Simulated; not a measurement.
# B2N, r2SCAN: a self-consistent calculation at fixed positions

Program: an electronic-structure code (development build), plane waves with its own PAW datasets. The system is an isolated atom, molecule or cluster in a periodic box.

## Input

Lengths are in Å, energies in eV and positions fractional. Keys for the starting density, mixing and convergence are left out.

```yaml
crystal:
  lattice:
    - [12.419133, 0.0, 0.0]
    - [0.0, 12.657116, 0.0]
    - [0.0, 0.0, 12.92523]
  atoms:
    - { symbol: B, position: [0.544959972, 0.481412139, 0.562777422] }
    - { symbol: "N", position: [0.490357406, 0.446484204, 0.463948139] }
    - { symbol: B, position: [0.455040028, 0.553515796, 0.437222578] }
kpoints:
  mp_grid: { grid: [1, 1, 1], shift: [0.0, 0.0, 0.0] }
magnetization:
  spin_polarized: true
scf:
  occupations: { method: fermi_dirac, width: 0.0725 }
hamiltonian:
  pseudopotentials: { kind: paw }
  xc: r2scan
basis:
  ecutwfc: 500
```

## Result

- Free energy: -691.3572 eV per cell, -230.4524 eV per atom (its zero depends on the PAW datasets)
- Energy extrapolated to zero smearing: -691.3571 eV per cell
- Valence electrons: 11
- k-points at the start of the run: 1
- Spin: collinear
- Total spin moment of the cell: about -1.0 μB

Electrons near each atom are the smooth valence density's integral over a sphere (radii in Å: B 1.15, N 1.02). The spheres may overlap, only waves up to 11 Å⁻¹ are summed, and the values aren't ionic charges. The spin moments are the program's own, from other spheres that don't overlap.

| Atom | Electrons | Spin moment, μB |
|---|---|---|
| B 1 | 2.57 | -0.11 |
| N 2 | 4.97 | -0.07 |
| B 3 | 2.69 | -0.14 |

Long-wave Fourier components of the smooth valence density, as its integral over the cell times exp(-iG·r), in electrons:

| h k l | d, Å | Re | Im |
|---|---|---|---|
| 0 0 1 | 12.925 | -10.0 | -1.11 |
| 0 1 0 | 12.657 | -10.1 | -1.07 |
| 1 0 0 | 12.419 | -10.3 | -0.29 |
| 0 1 1 | 9.043 | 9.24 | 2.01 |
| 0 1 -1 | 9.043 | 9.10 | 0.11 |
| 1 0 1 | 8.955 | 8.74 | 1.38 |
| 1 0 -1 | 8.955 | 10.0 | -0.79 |
| 1 1 0 | 8.865 | 9.68 | 1.29 |
| 1 -1 0 | 8.865 | 9.23 | -0.86 |
| 1 1 1 | 7.311 | -8.25 | -2.28 |
| 1 1 -1 | 7.311 | -9.36 | -0.30 |
| 1 -1 1 | 7.311 | -7.80 | -0.04 |
| 1 -1 -1 | 7.311 | -9.06 | 1.73 |
| 0 0 2 | 6.463 | 7.49 | 2.06 |

This state isn't known to be the ground state.
